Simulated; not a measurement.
# Os4Hf2, PBEsol: a self-consistent calculation at fixed positions

Program: an electronic-structure code (development build), plane waves with its own PAW datasets. The cell is a known structure type with other elements put in, then strained and with its atoms displaced. It was generated, and needn't be a real material.

## Input

Lengths are in Å, energies in eV and positions fractional. Keys for the starting density, mixing and convergence are left out.

```yaml
crystal:
  lattice:
    - [0.038281, 3.677488, 3.749515]
    - [3.659909, 0.019929, 3.767867]
    - [3.635787, 3.671719, 0.04405]
  atoms:
    - { symbol: Os, position: [0.591592, 0.644601, 0.612387], spin: 2, spin_axis: [0.98351, 0.00428, -0.1808] }
    - { symbol: Os, position: [0.119652, 0.646967, 0.625367], spin: 2, spin_axis: [0.34183, -0.44261, -0.82901] }
    - { symbol: Os, position: [0.609009, 0.639814, 0.106115], spin: 2, spin_axis: [-0.39127, 0.60603, 0.69256] }
    - { symbol: Os, position: [0.620883, 0.107984, 0.642134], spin: 2, spin_axis: [-0.89007, 0.17415, 0.42125] }
    - { symbol: Hf, position: [0.022024, 0.995829, 0.012381] }
    - { symbol: Hf, position: [0.244082, 0.262218, 0.252985] }
kpoints:
  mp_grid: { grid: [4, 4, 4], shift: [0.0, 0.0, 0.0] }
magnetization:
  noncollinear: true
  spin_orbit: false
scf:
  occupations: { method: gaussian, width: 0.2802 }
hamiltonian:
  pseudopotentials: { kind: paw }
  xc: pbesol
basis:
  ecutwfc: 420
```

## Result

- Free energy: -76201.7154 eV per cell, -12700.2859 eV per atom (its zero depends on the PAW datasets)
- Energy extrapolated to zero smearing: -76201.6253 eV per cell
- Valence electrons: 116
- k-points at the start of the run: 64
- Spin: spinor wavefunctions, with every site's spin moment under 0.01 μB

Electrons near each atom are the smooth valence density's integral over a sphere (radii in Å: Os 1.40, Hf 1.40). The spheres may overlap, only waves up to 11 Å⁻¹ are summed, and the values aren't ionic charges.

| Atom | Electrons |
|---|---|
| Os 1 | 15.23 |
| Os 2 | 15.27 |
| Os 3 | 15.27 |
| Os 4 | 15.25 |
| Hf 5 | 24.05 |
| Hf 6 | 24.00 |

Long-wave Fourier components of the smooth valence density, as its integral over the cell times exp(-iG·r), in electrons:

| h k l | d, Å | Re | Im |
|---|---|---|---|
| 1 1 1 | 4.284 | 3.85 | 1.02 |
| 0 1 0 | 4.253 | 6.42 | 0.35 |
| 1 0 0 | 4.225 | 2.27 | -9.64 |
| 0 0 1 | 4.216 | 4.84 | -4.41 |
| 1 1 0 | 3.736 | 0.62 | -1.56 |
| 1 0 1 | 3.665 | -0.95 | -4.36 |
| 0 1 1 | 3.628 | -2.19 | 0.96 |
| 2 1 1 | 2.625 | 30.9 | -5.62 |
| 1 2 1 | 2.625 | 30.9 | -7.76 |
| 0 1 -1 | 2.607 | 31.3 | -1.91 |
| 1 1 2 | 2.583 | 30.8 | -10.6 |
| 1 0 -1 | 2.581 | 30.8 | 1.82 |
| 1 -1 0 | 2.573 | 30.2 | 2.51 |
| 2 2 1 | 2.259 | 20.8 | -26.1 |

This state isn't known to be the ground state.
